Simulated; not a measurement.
# Ag3Ca3As3, a composed functional: a self-consistent calculation at fixed positions

Program: an electronic-structure code (development build), plane waves with its own PAW datasets. The cell is strained, with displaced atoms. It was generated, and needn't be a real material.

## Input

Lengths are in Å, energies in eV and positions fractional. Keys for the starting density, mixing and convergence are left out.

```yaml
crystal:
  lattice:
    - [7.246109, 0.021128, 0.120422]
    - [-3.604758, 6.210903, -0.033196]
    - [0.071377, 0.01849, 4.217673]
  atoms:
    - { symbol: Ag, position: [0.254472, 0.983868, 0.021853] }
    - { symbol: Ag, position: [0.747707, 0.743033, 0.00159] }
    - { symbol: Ag, position: [0.002539, 0.247893, 0.000953] }
    - { symbol: Ca, position: [0.583314, 0.99927, 0.516424] }
    - { symbol: Ca, position: [0.409336, 0.403958, 0.514283] }
    - { symbol: Ca, position: [0.998733, 0.573736, 0.530913] }
    - { symbol: As, position: [0.344161, 0.678446, 0.977587] }
    - { symbol: As, position: [0.684709, 0.353762, 0.990735] }
    - { symbol: As, position: [0.9865, 0.998789, 0.515083] }
kpoints:
  mp_grid: { grid: [3, 3, 4], shift: [0.5, 0.5, 0.5] }
magnetization:
  spin_polarized: false
scf:
  occupations: { method: fermi_dirac, width: 0.0176 }
  lower_state_search: "off"
hamiltonian:
  pseudopotentials: { kind: paw }
  xc: { exchange: r2scan, correlation: pbe }
basis:
  ecutwfc: 500
```

## Result

- Free energy: -42875.9687 eV per cell, -4763.9965 eV per atom (its zero depends on the PAW datasets)
- Energy extrapolated to zero smearing: -42875.9687 eV per cell
- Valence electrons: 132
- k-points at the start of the run: 18
- Spin: not polarised

Electrons near each atom are the smooth valence density's integral over a sphere (radii in Å: Ag 1.40, Ca 1.40, As 1.40). The spheres may overlap, only waves up to 11 Å⁻¹ are summed, and the values aren't ionic charges.

| Atom | Electrons |
|---|---|
| Ag 1 | 18.07 |
| Ag 2 | 18.13 |
| Ag 3 | 18.10 |
| Ca 4 | 8.48 |
| Ca 5 | 8.43 |
| Ca 6 | 8.47 |
| As 7 | 14.27 |
| As 8 | 14.26 |
| As 9 | 14.18 |

Long-wave Fourier components of the smooth valence density, as the integral over the cell of the density times exp(-iG·r), in electrons:

| h k l | d, Å | Re | Im |
|---|---|---|---|
| 1 0 0 | 6.275 | 11.0 | 1.82 |
| 1 -1 0 | 6.244 | 9.10 | 0.68 |
| 0 1 0 | 6.221 | 9.90 | 2.29 |
| 0 0 1 | 4.216 | 36.7 | 3.99 |
| 2 -1 0 | 3.622 | 12.6 | 18.8 |
| 1 1 0 | 3.608 | 11.5 | -20.5 |
| 1 -2 0 | 3.590 | 8.46 | -11.8 |
| 1 0 1 | 3.555 | -4.96 | 0.28 |
| 1 -1 1 | 3.534 | -7.29 | -2.43 |
| 0 1 1 | 3.504 | -5.75 | 0.30 |
| 0 1 -1 | 3.476 | -3.97 | 5.96 |
| 1 -1 -1 | 3.455 | -2.35 | -0.32 |
| 1 0 -1 | 3.447 | -2.52 | 0.14 |
| 2 0 0 | 3.138 | -2.79 | 4.05 |

This state isn't known to be the ground state.
